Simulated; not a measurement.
# TaB2, a composed functional: a self-consistent calculation at fixed positions

Program: an electronic-structure code (development build), plane waves with its own PAW datasets. The cell matches entry 1510838 of the Crystallography Open Database, at 1.001 times its volume per atom.

## Input

Lengths are in Å, energies in eV and positions fractional. Keys for the starting density, mixing and convergence are left out.

```yaml
crystal:
  lattice:
    - [3.09921876, 0.0, 0.0]
    - [-1.54960938, 2.68400548, 0.0]
    - [0.0, 0.0, 3.24127462]
  atoms:
    - { symbol: Ta, position: [0.0, 0.0, 0.0] }
    - { symbol: B, position: [0.3333, 0.6667, 0.5] }
    - { symbol: B, position: [0.6666, 0.3333, 0.5] }
kpoints:
  mp_grid: { grid: [7, 7, 6], shift: [0.0, 0.0, 0.5] }
magnetization:
  spin_polarized: false
scf:
  occupations: { method: fermi_dirac }
  lower_state_search: "off"
hamiltonian:
  pseudopotentials: { kind: paw }
  xc: { exchange: { pbe: 0.33, rpw86: 0.67 }, correlation: pbe }
basis:
  ecutwfc: 420
```

## Result

- Free energy: -10297.7955 eV per cell, -3432.5985 eV per atom (its zero depends on the PAW datasets)
- Energy extrapolated to zero smearing: -10297.7790 eV per cell
- Valence electrons: 19
- k-points at the start of the run: 48
- Spin: not polarised

Electrons near each atom are the smooth valence density's integral over a sphere (radii in Å: Ta 1.40, B 1.15). The spheres may overlap, only waves up to 11 Å⁻¹ are summed, and the values aren't ionic charges.

| Atom | Electrons |
|---|---|
| Ta 1 | 11.68 |
| B 2 | 3.50 |
| B 3 | 3.50 |

Long-wave Fourier components of the smooth valence density, as its integral over the cell times exp(-iG·r), in electrons:

| h k l | d, Å | Re | Im |
|---|---|---|---|
| 0 0 1 | 3.241 | 4.06 | 0.00 |
| 0 1 0 | 2.684 | 4.50 | 0.00 |
| 1 0 0 | 2.684 | 4.49 | 0.00 |
| 1 -1 0 | 2.684 | 4.49 | 0.00 |
| 0 1 1 | 2.067 | 4.29 | 0.00 |
| 0 1 -1 | 2.067 | 4.29 | 0.00 |
| 1 0 1 | 2.067 | 4.29 | 0.00 |
| 1 0 -1 | 2.067 | 4.29 | 0.00 |
| 1 -1 1 | 2.067 | 4.29 | 0.00 |
| 1 -1 -1 | 2.067 | 4.29 | 0.00 |
| 0 0 2 | 1.621 | 2.33 | 0.00 |
| 1 1 0 | 1.550 | 1.92 | 0.00 |
| 1 -2 0 | 1.550 | 1.92 | 0.00 |
| 2 -1 0 | 1.550 | 1.92 | 0.00 |

This state isn't known to be the ground state.
